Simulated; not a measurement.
# Gd2Pd2K2O6F, PBE: a self-consistent calculation at fixed positions

Program: an electronic-structure code (development build), plane waves with its own PAW datasets. The cell is a crystal's, with a point defect. It was generated, and needn't be a real material.

## Input

Lengths are in Å, energies in eV and positions fractional. Keys for the starting density, mixing and convergence are left out.

```yaml
crystal:
  lattice:
    - [-0.02735, 3.973682, 0.019181]
    - [6.689736, -2.032387, -0.088966]
    - [1.956775, -0.047545, -7.134998]
  atoms:
    - { symbol: Gd, position: [0.640611, 0.290771, 0.907793] }
    - { symbol: Gd, position: [0.348444, 0.695367, 0.070067] }
    - { symbol: Pd, position: [0.003804, 0.004796, 0.226567] }
    - { symbol: Pd, position: [0.006899, 0.99095, 0.772533] }
    - { symbol: K, position: [0.337751, 0.716759, 0.57327] }
    - { symbol: K, position: [0.632708, 0.282689, 0.43418] }
    - { symbol: O, position: [0.819778, 0.662175, 0.870943] }
    - { symbol: O, position: [0.165465, 0.329456, 0.12337] }
    - { symbol: O, position: [0.481634, 0.985693, 0.807293] }
    - { symbol: O, position: [0.512501, 0.012701, 0.192653] }
    - { symbol: O, position: [0.147278, 0.302606, 0.726286] }
    - { symbol: O, position: [0.850817, 0.701195, 0.274068] }
    - { symbol: F, position: [0.134829, 0.077543, 0.993176] }
kpoints:
  mp_grid: { grid: [5, 3, 3], shift: [0.5, 0.0, 0.5] }
magnetization:
  spin_polarized: false
scf:
  occupations: { method: fermi_dirac }
  lower_state_search: "off"
hamiltonian:
  pseudopotentials: { kind: paw }
  xc: pbe
basis:
  ecutwfc: 420
```

## Result

- Free energy: -39885.4502 eV per cell, -3068.1116 eV per atom (its zero depends on the PAW datasets)
- Energy extrapolated to zero smearing: -39884.6578 eV per cell
- Valence electrons: 133
- k-points at the start of the run: 23
- Spin: not polarised

Electrons near each atom are the smooth valence density's integral over a sphere (radii in Å: Gd 1.40, Pd 1.40, K 1.40, O 0.95, F 0.96). The spheres may overlap, only waves up to 11 Å⁻¹ are summed, and the values aren't ionic charges.

| Atom | Electrons |
|---|---|
| Gd 1 | 15.97 |
| Gd 2 | 15.81 |
| Pd 3 | 18.41 |
| Pd 4 | 17.93 |
| K 5 | 7.88 |
| K 6 | 7.87 |
| O 7 | 5.60 |
| O 8 | 5.60 |
| O 9 | 5.75 |
| O 10 | 5.71 |
| O 11 | 5.64 |
| O 12 | 5.62 |
| F 13 | 7.08 |

Long-wave Fourier components of the smooth valence density, as its integral over the cell times exp(-iG·r), in electrons:

| h k l | d, Å | Re | Im |
|---|---|---|---|
| 0 0 1 | 7.111 | 35.3 | 2.72 |
| 0 1 0 | 6.417 | 27.7 | -3.13 |
| 0 1 1 | 5.593 | 15.0 | -2.55 |
| 0 1 -1 | 4.220 | -3.06 | -2.26 |
| 1 -1 0 | 3.807 | 11.1 | -3.86 |
| 1 0 0 | 3.784 | 9.11 | -6.48 |
| 0 0 2 | 3.555 | -16.2 | 1.75 |
| 0 1 2 | 3.553 | -13.3 | -0.77 |
| 1 -1 -1 | 3.491 | -2.01 | 0.49 |
| 1 0 1 | 3.446 | -2.21 | -5.87 |
| 0 2 1 | 3.284 | -6.72 | -7.82 |
| 1 0 -1 | 3.245 | 2.19 | -4.00 |
| 1 -1 1 | 3.236 | 8.07 | -1.66 |
| 0 2 0 | 3.208 | -3.93 | -5.53 |

This state isn't known to be the ground state.
